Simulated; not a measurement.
# Zr3GeO8, PBE: a self-consistent calculation at fixed positions

Program: an electronic-structure code (development build), plane waves with its own PAW datasets. The cell is strained, with displaced atoms. It was generated, and needn't be a real material.

## Input

Lengths are in Å, energies in eV and positions fractional. Keys for the starting density, mixing and convergence are left out.

```yaml
crystal:
  lattice:
    - [0.020018, 4.784632, 0.041279]
    - [5.053705, 0.020018, 0.140594]
    - [2.39006, 2.359224, -4.952483]
  atoms:
    - { symbol: Zr, position: [0.528733, 0.501909, 0.997275] }
    - { symbol: Zr, position: [0.770096, 0.268539, 0.494606] }
    - { symbol: Zr, position: [0.245118, 0.736333, 0.493809] }
    - { symbol: Ge, position: [0.997233, 0.021775, 0.986075] }
    - { symbol: O, position: [0.569085, 0.515099, 0.316505] }
    - { symbol: O, position: [0.473309, 0.870714, 0.670485] }
    - { symbol: O, position: [0.151774, 0.141873, 0.303863] }
    - { symbol: O, position: [0.885369, 0.472175, 0.669313] }
    - { symbol: O, position: [0.311268, 0.311084, 0.832433] }
    - { symbol: O, position: [0.683682, 0.147921, 0.190125] }
    - { symbol: O, position: [0.860046, 0.865933, 0.819167] }
    - { symbol: O, position: [0.119263, 0.679744, 0.196304] }
kpoints:
  mp_grid: { grid: [4, 4, 4], shift: [0.0, 0.5, 0.0] }
magnetization:
  spin_polarized: false
scf:
  occupations: { method: fermi_dirac }
  lower_state_search: "off"
hamiltonian:
  pseudopotentials: { kind: paw }
  xc: pbe
basis:
  ecutwfc: 420
```

## Result

- Free energy: -21398.5296 eV per cell, -1783.2108 eV per atom (its zero depends on the PAW datasets)
- Energy extrapolated to zero smearing: -21398.5296 eV per cell
- Valence electrons: 98
- k-points at the start of the run: 32
- Spin: not polarised

Electrons near each atom are the smooth valence density's integral over a sphere (radii in Å: Zr 1.40, Ge 1.40, O 0.95). The spheres may overlap, only waves up to 11 Å⁻¹ are summed, and the values aren't ionic charges.

| Atom | Electrons |
|---|---|
| Zr 1 | 10.61 |
| Zr 2 | 10.99 |
| Zr 3 | 10.71 |
| Ge 4 | 14.28 |
| O 5 | 5.98 |
| O 6 | 5.80 |
| O 7 | 5.85 |
| O 8 | 6.01 |
| O 9 | 5.81 |
| O 10 | 5.84 |
| O 11 | 5.84 |
| O 12 | 5.77 |

Long-wave Fourier components of the smooth valence density, as the integral over the cell of the density times exp(-iG·r), in electrons:

| h k l | d, Å | Re | Im |
|---|---|---|---|
| 0 0 1 | 5.037 | 2.26 | -0.62 |
| 0 1 0 | 4.619 | 0.15 | -2.57 |
| 0 1 1 | 4.413 | 2.61 | -0.52 |
| 1 0 0 | 4.350 | 4.57 | 2.46 |
| 1 0 1 | 4.293 | 1.64 | 1.57 |
| 1 1 1 | 3.485 | 5.57 | -2.98 |
| 1 -1 0 | 3.459 | 5.02 | -1.20 |
| 1 1 0 | 2.938 | 23.3 | -1.13 |
| 1 -1 1 | 2.888 | 24.6 | 3.05 |
| 0 1 -1 | 2.872 | 10.8 | -3.57 |
| 1 -1 -1 | 2.817 | 29.6 | -1.92 |
| 1 1 2 | 2.799 | 23.4 | -1.04 |
| 1 0 -1 | 2.771 | 7.12 | -0.24 |
| 1 0 2 | 2.727 | 8.05 | 1.71 |

This state isn't known to be the ground state.
